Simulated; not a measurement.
# Cl6Sc2, r2SCAN: a self-consistent calculation at fixed positions

Program: an electronic-structure code (development build), plane waves with its own PAW datasets. The cell is strained, with displaced atoms. It was generated, and needn't be a real material.

## Input

Lengths are in Å, energies in eV and positions fractional. Keys for the starting density, mixing and convergence are left out.

```yaml
crystal:
  lattice:
    - [3.124878, 5.4876, -0.019845]
    - [-3.155996, 5.505566, -0.044006]
    - [0.032803, -3.698613, 5.84008]
  atoms:
    - { symbol: Cl, position: [0.088198, 0.413643, 0.244758] }
    - { symbol: Cl, position: [0.770177, 0.079189, 0.259776] }
    - { symbol: Cl, position: [0.441665, 0.710632, 0.239761] }
    - { symbol: Cl, position: [0.925252, 0.572164, 0.775597] }
    - { symbol: Cl, position: [0.284241, 0.893099, 0.77574] }
    - { symbol: Cl, position: [0.596854, 0.258209, 0.767865] }
    - { symbol: Sc, position: [0.357924, 0.302038, 0.987039] }
    - { symbol: Sc, position: [0.691318, 0.664507, 0.99715] }
kpoints:
  mp_grid: { grid: [4, 4, 3], shift: [0.0, 0.0, 0.0] }
magnetization:
  spin_polarized: false
scf:
  occupations: { method: tetrahedron }
  lower_state_search: "off"
hamiltonian:
  pseudopotentials: { kind: paw }
  xc: r2scan
basis:
  ecutwfc: 500
```

## Result

- Free energy: -10801.4099 eV per cell, -1350.1762 eV per atom (its zero depends on the PAW datasets)
- Valence electrons: 64
- k-points at the start of the run: 26
- Spin: not polarised

Electrons near each atom are the smooth valence density's integral over a sphere (radii in Å: Cl 1.28, Sc 1.40). The spheres may overlap, only waves up to 11 Å⁻¹ are summed, and the values aren't ionic charges.

| Atom | Electrons |
|---|---|
| Cl 1 | 6.24 |
| Cl 2 | 6.23 |
| Cl 3 | 6.24 |
| Cl 4 | 6.31 |
| Cl 5 | 6.29 |
| Cl 6 | 6.27 |
| Sc 7 | 9.46 |
| Sc 8 | 9.64 |

Long-wave Fourier components of the smooth valence density, as the integral over the cell of the density times exp(-iG·r), in electrons:

| h k l | d, Å | Re | Im |
|---|---|---|---|
| 0 0 1 | 5.818 | 20.7 | 0.57 |
| 1 1 -1 | 5.260 | -10.4 | 0.57 |
| 0 1 0 | 5.198 | -9.34 | -0.51 |
| 1 0 0 | 5.195 | -9.02 | 2.21 |
| 0 1 -1 | 4.659 | -7.52 | -0.01 |
| 1 1 0 | 4.627 | -8.20 | -0.18 |
| 1 0 -1 | 4.615 | -8.73 | 2.15 |
| 1 1 -2 | 3.437 | -7.67 | 1.36 |
| 1 0 1 | 3.405 | -6.25 | -0.62 |
| 0 1 1 | 3.390 | -6.05 | -0.02 |
| 1 2 -1 | 3.173 | 2.21 | -1.10 |
| 2 1 -1 | 3.157 | 0.40 | -2.38 |
| 1 -1 0 | 3.140 | 1.74 | -1.31 |
| 0 1 -2 | 2.959 | -4.57 | -0.51 |

This state isn't known to be the ground state.
